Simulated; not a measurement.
# Ag3Pb3, PBE: a self-consistent calculation at fixed positions

Program: an electronic-structure code (development build), plane waves with its own PAW datasets. The cell is a known structure type with other elements put in, then strained and with its atoms displaced. It was generated, and needn't be a real material.

## Input

Lengths are in Å, energies in eV and positions fractional. Keys for the starting density, mixing and convergence are left out.

```yaml
crystal:
  lattice:
    - [2.997622, 5.200535, 0.123922]
    - [-2.916571, 5.15374, -0.024053]
    - [0.115398, 0.044966, 4.714951]
  atoms:
    - { symbol: Ag, position: [0.496923, 0.532934, 0.979787] }
    - { symbol: Ag, position: [0.476416, 0.982714, 0.048342] }
    - { symbol: Ag, position: [0.027291, 0.493461, 0.019672] }
    - { symbol: Pb, position: [0.259111, 0.351781, 0.474382] }
    - { symbol: Pb, position: [0.679118, 0.641734, 0.442039] }
    - { symbol: Pb, position: [0.005152, 0.971967, 0.999832] }
kpoints:
  mp_grid: { grid: [4, 4, 4], shift: [0.0, 0.0, 0.5] }
magnetization:
  spin_polarized: false
scf:
  occupations: { method: fermi_dirac }
  lower_state_search: "off"
hamiltonian:
  pseudopotentials: { kind: paw }
  xc: pbe
basis:
  ecutwfc: 420
```

## Result

- Free energy: -58487.9764 eV per cell, -9747.9961 eV per atom (its zero depends on the PAW datasets)
- Energy extrapolated to zero smearing: -58487.9251 eV per cell
- Valence electrons: 99
- k-points at the start of the run: 32
- Spin: not polarised

Electrons near each atom are the smooth valence density's integral over a sphere (radii in Å: Ag 1.40, Pb 1.40). The spheres may overlap, only waves up to 11 Å⁻¹ are summed, and the values aren't ionic charges.

| Atom | Electrons |
|---|---|
| Ag 1 | 18.18 |
| Ag 2 | 18.24 |
| Ag 3 | 18.35 |
| Pb 4 | 12.17 |
| Pb 5 | 12.20 |
| Pb 6 | 12.03 |

Long-wave Fourier components of the smooth valence density, as its integral over the cell times exp(-iG·r), in electrons:

| h k l | d, Å | Re | Im |
|---|---|---|---|
| 1 1 0 | 5.176 | -18.3 | -6.38 |
| 1 0 0 | 5.165 | -10.8 | -6.93 |
| 0 1 0 | 5.098 | -18.7 | 6.09 |
| 0 0 1 | 4.710 | 36.9 | -10.1 |
| 1 0 1 | 3.575 | -0.17 | -1.57 |
| 0 1 -1 | 3.519 | 3.27 | 7.21 |
| 1 1 1 | 3.516 | 3.21 | 8.78 |
| 1 1 -1 | 3.452 | 7.82 | -10.9 |
| 0 1 1 | 3.404 | 5.58 | 4.31 |
| 1 0 -1 | 3.393 | -1.33 | -5.65 |
| 2 1 0 | 2.999 | 7.03 | 17.1 |
| 1 2 0 | 2.960 | 10.6 | 4.96 |
| 1 -1 0 | 2.954 | 7.87 | 5.79 |
| 2 2 0 | 2.588 | 34.0 | -1.04 |

This state isn't known to be the ground state.
